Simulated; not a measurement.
# PbLi2SiS4, PBE: a self-consistent calculation at fixed positions

Program: an electronic-structure code (development build), plane waves with its own PAW datasets. The cell is a crystal's, with a point defect. It was generated, and needn't be a real material.

## Input

Lengths are in Å, energies in eV and positions fractional. Keys for the starting density, mixing and convergence are left out.

```yaml
crystal:
  lattice:
    - [-3.150734, 3.141922, 3.925018]
    - [3.182663, -3.216056, 4.013643]
    - [3.210364, 3.275686, -3.986963]
  atoms:
    - { symbol: Pb, position: [0.752521, 0.253671, 0.496822] }
    - { symbol: Li, position: [0.258951, 0.75152, 0.506706] }
    - { symbol: Li, position: [0.503596, 0.495577, 0.996721] }
    - { symbol: Si, position: [0.007265, 0.00391, 0.004361] }
    - { symbol: S, position: [0.347812, 0.348203, 0.375178] }
    - { symbol: S, position: [0.658972, 0.013088, 0.992978] }
    - { symbol: S, position: [0.964787, 0.965408, 0.616173] }
    - { symbol: S, position: [0.039732, 0.65708, 0.999162] }
kpoints:
  mp_grid: { grid: [4, 4, 4], shift: [0.0, 0.5, 0.0] }
magnetization:
  spin_polarized: false
scf:
  occupations: { method: gaussian, width: 0.0119 }
  lower_state_search: "off"
hamiltonian:
  pseudopotentials: { kind: paw }
  xc: pbe
total_charge: -1
basis:
  ecutwfc: 420
```

## Result

- Free energy: -16555.9409 eV per cell, -2069.4926 eV per atom (its zero depends on the PAW datasets)
- Energy extrapolated to zero smearing: -16555.9404 eV per cell
- Valence electrons: 49
- k-points at the start of the run: 32
- Spin: not polarised

Electrons near each atom are the smooth valence density's integral over a sphere (radii in Å: Pb 1.40, Li 1.40, Si 1.40, S 1.32). The spheres may overlap, only waves up to 11 Å⁻¹ are summed, and the values aren't ionic charges.

| Atom | Electrons |
|---|---|
| Pb 1 | 12.44 |
| Li 2 | 2.91 |
| Li 3 | 2.27 |
| Si 4 | 4.33 |
| S 5 | 5.63 |
| S 6 | 5.65 |
| S 7 | 5.57 |
| S 8 | 5.59 |

Long-wave Fourier components of the smooth valence density, as its integral over the cell times exp(-iG·r), in electrons:

| h k l | d, Å | Re | Im |
|---|---|---|---|
| 0 1 -1 | 5.037 | 4.63 | 8.76 |
| 0 1 0 | 4.999 | 3.81 | -7.85 |
| 1 0 -1 | 4.958 | 3.75 | -8.48 |
| 1 0 0 | 4.944 | 3.99 | 8.33 |
| 0 0 1 | 4.571 | -5.98 | -0.08 |
| 1 -1 0 | 4.486 | -5.52 | 0.43 |
| 1 1 -1 | 3.969 | -13.7 | 0.63 |
| 1 -1 1 | 3.208 | 4.57 | 0.09 |
| 1 -1 -1 | 3.196 | 4.79 | 0.34 |
| 1 1 -2 | 3.008 | 11.8 | 7.88 |
| 0 2 -1 | 3.001 | 11.4 | -8.34 |
| 1 1 0 | 2.986 | 11.3 | 8.05 |
| 2 0 -1 | 2.945 | 10.7 | -8.99 |
| 0 1 -2 | 2.726 | -2.59 | 0.08 |

This state isn't known to be the ground state.
